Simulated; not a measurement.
# Ge2Zr2O8, PBE: a self-consistent calculation at fixed positions

Program: an electronic-structure code (development build), plane waves with its own PAW datasets. The cell is a known structure type with other elements put in, at an estimated volume. It was generated, and needn't be a real material.

## Input

Lengths are in Å, energies in eV and positions fractional. Keys for the starting density, mixing and convergence are left out.

```yaml
crystal:
  lattice:
    - [-3.31021, 3.31021, 2.997627]
    - [3.31021, -3.31021, 2.997627]
    - [3.31021, 3.31021, -2.997627]
  atoms:
    - { symbol: Ge, position: [0.375, 0.625, 0.75] }
    - { symbol: Ge, position: [0.625, 0.375, 0.25] }
    - { symbol: Zr, position: [0.875, 0.125, 0.75] }
    - { symbol: Zr, position: [0.125, 0.875, 0.25] }
    - { symbol: O, position: [0.2618, 0.1961, 0.0657] }
    - { symbol: O, position: [0.1961, 0.6304, 0.9343] }
    - { symbol: O, position: [0.6304, 0.1961, 0.4343] }
    - { symbol: O, position: [0.1961, 0.2618, 0.5657] }
    - { symbol: O, position: [0.7382, 0.8039, 0.9343] }
    - { symbol: O, position: [0.8039, 0.7382, 0.4343] }
    - { symbol: O, position: [0.3696, 0.8039, 0.5657] }
    - { symbol: O, position: [0.8039, 0.3696, 0.0657] }
kpoints:
  mp_grid: { grid: [4, 4, 4], shift: [0.5, 0.5, 0.5] }
magnetization:
  spin_polarized: false
scf:
  occupations: { method: fermi_dirac }
  lower_state_search: "off"
hamiltonian:
  pseudopotentials: { kind: paw }
  xc: pbe
basis:
  ecutwfc: 420
```

## Result

- Free energy: -21504.5218 eV per cell, -1792.0435 eV per atom (its zero depends on the PAW datasets)
- Energy extrapolated to zero smearing: -21504.5218 eV per cell
- Valence electrons: 100
- k-points at the start of the run: 11
- Spin: not polarised

Electrons near each atom are the smooth valence density's integral over a sphere (radii in Å: Ge 1.40, Zr 1.40, O 0.95). The spheres may overlap, only waves up to 11 Å⁻¹ are summed, and the values aren't ionic charges.

| Atom | Electrons |
|---|---|
| Ge 1 | 17.00 |
| Ge 2 | 17.00 |
| Zr 3 | 10.16 |
| Zr 4 | 10.16 |
| O 5 | 5.94 |
| O 6 | 5.94 |
| O 7 | 5.94 |
| O 8 | 5.94 |
| O 9 | 5.94 |
| O 10 | 5.94 |
| O 11 | 5.94 |
| O 12 | 5.94 |

Long-wave Fourier components of the smooth valence density, as the integral over the cell of the density times exp(-iG·r), in electrons:

| h k l | d, Å | Re | Im |
|---|---|---|---|
| 0 1 0 | 4.444 | -5.37 | 0.00 |
| 0 1 -1 | 4.444 | 5.37 | 0.00 |
| 1 0 0 | 4.444 | -5.37 | 0.00 |
| 1 0 -1 | 4.444 | -5.37 | 0.00 |
| 1 -1 1 | 3.310 | -38.9 | 0.00 |
| 1 -1 -1 | 3.310 | 38.9 | 0.00 |
| 0 1 1 | 2.655 | -15.5 | 0.00 |
| 0 1 -2 | 2.655 | 15.5 | 0.00 |
| 1 0 1 | 2.655 | 15.5 | 0.00 |
| 1 0 -2 | 2.655 | 15.5 | 0.00 |
| 1 -2 0 | 2.655 | 15.5 | 0.00 |
| 1 -2 1 | 2.655 | 15.5 | 0.00 |
| 2 -1 0 | 2.655 | 15.5 | 0.00 |
| 2 -1 -1 | 2.655 | -15.5 | 0.00 |

This state isn't known to be the ground state.
